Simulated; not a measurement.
# Ge2Pr2, PBE: a self-consistent calculation at fixed positions

Program: an electronic-structure code (development build), plane waves with its own PAW datasets. The cell is strained, with displaced atoms. It was generated, and needn't be a real material.

## Input

Lengths are in Å, energies in eV and positions fractional. Keys for the starting density, mixing and convergence are left out.

```yaml
crystal:
  lattice:
    - [4.534549, 0.043051, -0.005732]
    - [2.21388, -5.546481, -0.017958]
    - [0.005207, -0.011053, -4.137769]
  atoms:
    - { symbol: Ge, position: [0.053558, 0.868086, 0.817024] }
    - { symbol: Ge, position: [0.905452, 0.139616, 0.25534] }
    - { symbol: Pr, position: [0.386536, 0.271702, 0.729649] }
    - { symbol: Pr, position: [0.626031, 0.717241, 0.237783] }
kpoints:
  mp_grid: { grid: [4, 3, 4], shift: [0.5, 0.5, 0.5] }
magnetization:
  spin_polarized: false
scf:
  occupations: { method: fermi_dirac, width: 0.0602 }
  lower_state_search: "off"
hamiltonian:
  pseudopotentials: { kind: paw }
  xc: pbe
basis:
  ecutwfc: 420
```

## Result

- Free energy: -22460.2640 eV per cell, -5615.0660 eV per atom (its zero depends on the PAW datasets)
- Energy extrapolated to zero smearing: -22460.0625 eV per cell
- Valence electrons: 54
- k-points at the start of the run: 24
- Spin: not polarised

Electrons near each atom are the smooth valence density's integral over a sphere (radii in Å: Ge 1.40, Pr 1.40). The spheres may overlap, only waves up to 11 Å⁻¹ are summed, and the values aren't ionic charges.

| Atom | Electrons |
|---|---|
| Ge 1 | 13.06 |
| Ge 2 | 13.07 |
| Pr 3 | 10.41 |
| Pr 4 | 10.40 |

Long-wave Fourier components of the smooth valence density, as the integral over the cell of the density times exp(-iG·r), in electrons:

| h k l | d, Å | Re | Im |
|---|---|---|---|
| 0 1 0 | 5.567 | 12.9 | -0.52 |
| 1 0 0 | 4.227 | 8.23 | 3.12 |
| 1 1 0 | 4.171 | 12.0 | 2.25 |
| 0 0 1 | 4.138 | 3.89 | -1.03 |
| 0 1 1 | 3.330 | 0.24 | 4.94 |
| 0 1 -1 | 3.312 | 4.99 | 4.47 |
| 1 0 1 | 2.958 | 19.3 | -0.70 |
| 1 0 -1 | 2.957 | -11.9 | -0.81 |
| 1 1 1 | 2.944 | -12.5 | -0.40 |
| 1 1 -1 | 2.931 | 19.0 | 2.47 |
| 1 -1 0 | 2.899 | 13.0 | 0.08 |
| 1 2 0 | 2.845 | 15.4 | 0.77 |
| 0 2 0 | 2.784 | -12.0 | -0.52 |
| 1 -1 -1 | 2.377 | -18.5 | -4.72 |

This state isn't known to be the ground state. Spin polarisation was switched off, and a magnetic state may lie much lower.
